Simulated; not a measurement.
# PbCr2S4, r2SCAN: a self-consistent calculation at fixed positions

Program: an electronic-structure code (development build), plane waves with its own PAW datasets. The cell is a known structure type with other elements put in, then strained and with its atoms displaced. It was generated, and needn't be a real material.

## Input

Lengths are in Å, energies in eV and positions fractional. Keys for the starting density, mixing and convergence are left out.

```yaml
crystal:
  lattice:
    - [0.108548, 3.547404, -0.008747]
    - [6.452176, 0.18853, 0.101598]
    - [-3.156197, 1.696919, -5.90529]
  atoms:
    - { symbol: Pb, position: [0.401081, 0.51996, 0.000531] }
    - { symbol: Cr, position: [0.339637, 0.699103, 0.455968] }
    - { symbol: Cr, position: [0.729071, 0.21548, 0.469452] }
    - { symbol: S, position: [0.874195, 0.48566, 0.291003] }
    - { symbol: S, position: [0.186353, 0.573002, 0.748538] }
    - { symbol: S, position: [0.328119, 0.03784, 0.277546] }
    - { symbol: S, position: [0.634633, 0.088407, 0.761131] }
kpoints:
  mp_grid: { grid: [5, 3, 3], shift: [0.0, 0.5, 0.0] }
magnetization:
  spin_polarized: false
scf:
  occupations: { method: fermi_dirac, width: 0.0819 }
  lower_state_search: "off"
hamiltonian:
  pseudopotentials: { kind: paw }
  xc: r2scan
basis:
  ecutwfc: 500
```

## Result

- Free energy: -22307.4302 eV per cell, -3186.7757 eV per atom (its zero depends on the PAW datasets)
- Energy extrapolated to zero smearing: -22307.3243 eV per cell
- Valence electrons: 66
- k-points at the start of the run: 23
- Spin: not polarised

Electrons near each atom are the smooth valence density's integral over a sphere (radii in Å: Pb 1.40, Cr 1.40, S 1.32). The spheres may overlap, only waves up to 11 Å⁻¹ are summed, and the values aren't ionic charges.

| Atom | Electrons |
|---|---|
| Pb 1 | 12.39 |
| Cr 2 | 13.57 |
| Cr 3 | 13.60 |
| S 4 | 5.77 |
| S 5 | 5.58 |
| S 6 | 5.51 |
| S 7 | 5.31 |

Long-wave Fourier components of the smooth valence density, as its integral over the cell times exp(-iG·r), in electrons:

| h k l | d, Å | Re | Im |
|---|---|---|---|
| 0 0 1 | 5.850 | -14.2 | -5.50 |
| 0 1 -1 | 5.676 | -9.16 | 1.66 |
| 0 1 0 | 5.613 | -12.7 | -0.92 |
| 1 0 1 | 3.397 | -1.21 | -6.14 |
| 1 0 0 | 3.385 | -13.7 | -4.48 |
| 0 1 -2 | 3.356 | -8.05 | 2.06 |
| 0 1 1 | 3.317 | -6.59 | 2.03 |
| 0 2 -1 | 3.222 | 21.1 | 6.25 |
| 1 1 0 | 3.186 | 21.4 | 6.08 |
| 1 -1 1 | 3.029 | 16.4 | -0.31 |
| 0 0 2 | 2.925 | 14.0 | 10.8 |
| 0 2 -2 | 2.838 | -18.1 | -0.30 |
| 0 2 0 | 2.806 | -1.63 | -15.8 |
| 1 1 -1 | 2.799 | -1.77 | 4.58 |

This state isn't known to be the ground state.
